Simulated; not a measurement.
# ReSc, PBE: a self-consistent calculation at fixed positions

Program: an electronic-structure code (development build), plane waves with its own PAW datasets. The cell is a known structure type with other elements put in, at an estimated volume. It was generated, and needn't be a real material.

## Input

Lengths are in Å, energies in eV and positions fractional. Keys for the starting density, mixing and convergence are left out.

```yaml
crystal:
  lattice:
    - [2.870612, 0.0, 0.0]
    - [0.0, 2.870612, 0.0]
    - [0.0, 0.0, 4.032903]
  atoms:
    - { symbol: Re, position: [0.0, 0.0, 0.0] }
    - { symbol: Sc, position: [0.5, 0.5, 0.5] }
kpoints:
  mp_grid: { grid: [6, 6, 5], shift: [0.0, 0.0, 0.0] }
magnetization:
  spin_polarized: false
scf:
  occupations: { method: fermi_dirac, width: 0.0294 }
  lower_state_search: "off"
hamiltonian:
  pseudopotentials: { kind: paw }
  xc: pbe
basis:
  ecutwfc: 420
```

## Result

- Free energy: -13003.3232 eV per cell, -6501.6616 eV per atom (its zero depends on the PAW datasets)
- Energy extrapolated to zero smearing: -13003.3198 eV per cell
- Valence electrons: 26
- k-points at the start of the run: 30
- Spin: not polarised

Electrons near each atom are the smooth valence density's integral over a sphere (radii in Å: Re 1.40, Sc 1.40). The spheres may overlap, only waves up to 11 Å⁻¹ are summed, and the values aren't ionic charges.

| Atom | Electrons |
|---|---|
| Re 1 | 13.71 |
| Sc 2 | 10.00 |

Long-wave Fourier components of the smooth valence density, as its integral over the cell times exp(-iG·r), in electrons:

| h k l | d, Å | Re | Im |
|---|---|---|---|
| 0 0 1 | 4.033 | 2.76 | 0.00 |
| 0 1 0 | 2.871 | 1.71 | 0.00 |
| 1 0 0 | 2.871 | 1.71 | 0.00 |
| 0 1 1 | 2.339 | 10.9 | 0.00 |
| 0 1 -1 | 2.339 | 10.9 | 0.00 |
| 1 0 1 | 2.339 | 10.9 | 0.00 |
| 1 0 -1 | 2.339 | 10.9 | 0.00 |
| 1 1 0 | 2.030 | 8.83 | 0.00 |
| 1 -1 0 | 2.030 | 8.83 | 0.00 |
| 0 0 2 | 2.017 | 8.59 | 0.00 |
| 1 1 1 | 1.813 | 0.14 | 0.00 |
| 1 1 -1 | 1.813 | 0.14 | 0.00 |
| 1 -1 1 | 1.813 | 0.14 | 0.00 |
| 1 -1 -1 | 1.813 | 0.14 | 0.00 |

This state isn't known to be the ground state.
